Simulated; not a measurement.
# ZrPd3, r2SCAN: a self-consistent calculation at fixed positions

Program: an electronic-structure code (development build), plane waves with its own PAW datasets. The cell is a known structure type with other elements put in, at an estimated volume. It was generated, and needn't be a real material.

## Input

Lengths are in Å, energies in eV and positions fractional. Keys for the starting density, mixing and convergence are left out.

```yaml
crystal:
  lattice:
    - [3.916131, 0.0, 0.0]
    - [0.0, 3.916131, 0.0]
    - [0.0, 0.0, 3.916131]
  atoms:
    - { symbol: Zr, position: [0.0, 0.0, 0.0] }
    - { symbol: Pd, position: [0.0, 0.5, 0.5] }
    - { symbol: Pd, position: [0.5, 0.0, 0.5] }
    - { symbol: Pd, position: [0.5, 0.5, 0.0] }
kpoints:
  mp_grid: { grid: [5, 5, 5], shift: [0.5, 0.5, 0.5] }
magnetization:
  spin_polarized: false
scf:
  occupations: { method: fermi_dirac }
  lower_state_search: "off"
hamiltonian:
  pseudopotentials: { kind: paw }
  xc: r2scan
basis:
  ecutwfc: 500
```

## Result

- Free energy: -25155.4560 eV per cell, -6288.8640 eV per atom (its zero depends on the PAW datasets)
- Energy extrapolated to zero smearing: -25155.4347 eV per cell
- Valence electrons: 66
- k-points at the start of the run: 10
- Spin: not polarised

Electrons near each atom are the smooth valence density's integral over a sphere (radii in Å: Zr 1.40, Pd 1.40). The spheres may overlap, only waves up to 11 Å⁻¹ are summed, and the values aren't ionic charges.

| Atom | Electrons |
|---|---|
| Zr 1 | 10.16 |
| Pd 2 | 17.60 |
| Pd 3 | 17.60 |
| Pd 4 | 17.60 |

Long-wave Fourier components of the smooth valence density, as the integral over the cell of the density times exp(-iG·r), in electrons:

| h k l | d, Å | Re | Im |
|---|---|---|---|
| 0 0 1 | 3.916 | -6.24 | 0.00 |
| 0 1 0 | 3.916 | -6.24 | 0.00 |
| 1 0 0 | 3.916 | -6.24 | 0.00 |
| 0 1 1 | 2.769 | -5.58 | 0.00 |
| 0 1 -1 | 2.769 | -5.58 | 0.00 |
| 1 0 1 | 2.769 | -5.58 | 0.00 |
| 1 0 -1 | 2.769 | -5.58 | 0.00 |
| 1 1 0 | 2.769 | -5.58 | 0.00 |
| 1 -1 0 | 2.769 | -5.58 | 0.00 |
| 1 1 1 | 2.261 | 30.1 | 0.00 |
| 1 1 -1 | 2.261 | 30.1 | 0.00 |
| 1 -1 1 | 2.261 | 30.1 | 0.00 |
| 1 -1 -1 | 2.261 | 30.1 | 0.00 |
| 0 0 2 | 1.958 | 24.4 | 0.00 |

This state isn't known to be the ground state.
